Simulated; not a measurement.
# H2Cl2, r2SCAN: a self-consistent calculation at fixed positions

Program: an electronic-structure code (development build), plane waves with its own PAW datasets. The cell is a known structure type with other elements put in, at an estimated volume. It was generated, and needn't be a real material.

## Input

Lengths are in Å, energies in eV and positions fractional. Keys for the starting density, mixing and convergence are left out.

```yaml
crystal:
  lattice:
    - [-2.567615, 0.0, 2.888566]
    - [0.0, -5.299481, 0.0]
    - [2.567615, 0.0, 2.888566]
  atoms:
    - { symbol: H, position: [0.925, 0.821, 0.075] }
    - { symbol: H, position: [0.075, 0.321, 0.925] }
    - { symbol: Cl, position: [0.75, 0.0, 0.25] }
    - { symbol: Cl, position: [0.25, 0.5, 0.75] }
kpoints:
  mp_grid: { grid: [5, 4, 5], shift: [0.5, 0.0, 0.5] }
magnetization:
  spin_polarized: false
scf:
  occupations: { method: fermi_dirac }
  lower_state_search: "off"
hamiltonian:
  pseudopotentials: { kind: paw }
  xc: r2scan
basis:
  ecutwfc: 500
```

## Result

- Free energy: -2201.2576 eV per cell, -550.3144 eV per atom (its zero depends on the PAW datasets)
- Energy extrapolated to zero smearing: -2201.2576 eV per cell
- Valence electrons: 16
- k-points at the start of the run: 27
- Spin: not polarised

Electrons near each atom are the smooth valence density's integral over a sphere (radii in Å: H 0.66, Cl 1.28). The spheres may overlap, only waves up to 11 Å⁻¹ are summed, and the values aren't ionic charges.

| Atom | Electrons |
|---|---|
| H 1 | 0.73 |
| H 2 | 0.73 |
| Cl 3 | 6.33 |
| Cl 4 | 6.33 |

Long-wave Fourier components of the smooth valence density, as its integral over the cell times exp(-iG·r), in electrons:

| h k l | d, Å | Re | Im |
|---|---|---|---|
| 0 0 1 | 3.838 | 1.19 | 0.00 |
| 1 0 0 | 3.838 | 1.19 | 0.00 |
| 0 1 1 | 3.108 | 0.52 | -7.55 |
| 0 1 -1 | 3.108 | -0.52 | 7.55 |
| 1 1 0 | 3.108 | -0.52 | 7.55 |
| 1 -1 0 | 3.108 | 0.52 | 7.55 |
| 1 0 1 | 2.889 | 7.42 | 0.00 |
| 0 2 0 | 2.650 | 5.24 | 0.90 |
| 1 0 -1 | 2.568 | -4.93 | 0.00 |
| 1 1 -1 | 2.311 | -0.47 | 0.44 |
| 1 -1 -1 | 2.311 | 0.47 | 0.44 |
| 0 2 1 | 2.181 | -0.38 | 0.43 |
| 0 2 -1 | 2.181 | -0.38 | 0.43 |
| 1 2 0 | 2.181 | -0.38 | 0.43 |

This state isn't known to be the ground state.
